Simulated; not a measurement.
# Tl7, PBE: a self-consistent calculation at fixed positions

Program: an electronic-structure code (development build), plane waves with its own PAW datasets. The cell is a crystal's, with a point defect. It was generated, and needn't be a real material.

## Input

Lengths are in Å, energies in eV and positions fractional. Keys for the starting density, mixing and convergence are left out.

```yaml
crystal:
  lattice:
    - [9.654669, 0.003134, -0.047517]
    - [0.001567, 4.874934, -0.057652]
    - [-0.023759, -0.057652, 4.934423]
  atoms:
    - { symbol: Tl, position: [0.506894, 0.523534, 0.516644] }
    - { symbol: Tl, position: [0.265229, 0.999854, 0.522791] }
    - { symbol: Tl, position: [0.758391, 0.99935, 0.483839] }
    - { symbol: Tl, position: [0.243236, 0.49328, 0.016593] }
    - { symbol: Tl, position: [0.753513, 0.497212, 0.041027] }
    - { symbol: Tl, position: [0.004349, 0.008357, 0.984143] }
    - { symbol: Tl, position: [0.508224, 0.006296, 0.966927] }
kpoints:
  mp_grid: { grid: [2, 4, 4], shift: [0.0, 0.0, 0.0] }
magnetization:
  spin_polarized: false
scf:
  occupations: { method: fermi_dirac }
  lower_state_search: "off"
hamiltonian:
  pseudopotentials: { kind: paw }
  xc: pbe
basis:
  ecutwfc: 420
```

## Result

- Free energy: -80108.5790 eV per cell, -11444.0827 eV per atom (its zero depends on the PAW datasets)
- Energy extrapolated to zero smearing: -80108.5276 eV per cell
- Valence electrons: 91
- k-points at the start of the run: 20
- Spin: not polarised

Electrons near each atom are the smooth valence density's integral over a sphere (radii in Å: Tl 1.40). The spheres may overlap, only waves up to 11 Å⁻¹ are summed, and the values aren't ionic charges.

| Atom | Electrons |
|---|---|
| Tl 1 | 11.25 |
| Tl 2 | 11.23 |
| Tl 3 | 11.22 |
| Tl 4 | 11.21 |
| Tl 5 | 11.23 |
| Tl 6 | 11.20 |
| Tl 7 | 11.25 |

Long-wave Fourier components of the smooth valence density, as its integral over the cell times exp(-iG·r), in electrons:

| h k l | d, Å | Re | Im |
|---|---|---|---|
| 1 0 0 | 9.654 | -11.8 | 0.86 |
| 0 0 1 | 4.933 | 9.51 | 0.92 |
| 0 1 0 | 4.874 | 9.99 | 0.01 |
| 2 0 0 | 4.827 | -9.64 | 0.10 |
| 1 0 -1 | 4.410 | 6.92 | 1.75 |
| 1 0 1 | 4.376 | 14.0 | -2.75 |
| 1 1 0 | 4.352 | 7.90 | -1.67 |
| 1 -1 0 | 4.350 | 8.53 | 1.35 |
| 0 1 -1 | 3.509 | -7.84 | -7.23 |
| 2 0 -1 | 3.467 | 7.56 | -8.95 |
| 2 0 1 | 3.434 | 7.86 | 2.54 |
| 2 1 0 | 3.430 | 8.02 | 2.93 |
| 2 -1 0 | 3.429 | 7.98 | 1.21 |
| 0 1 1 | 3.427 | -7.83 | 2.36 |

This state isn't known to be the ground state.
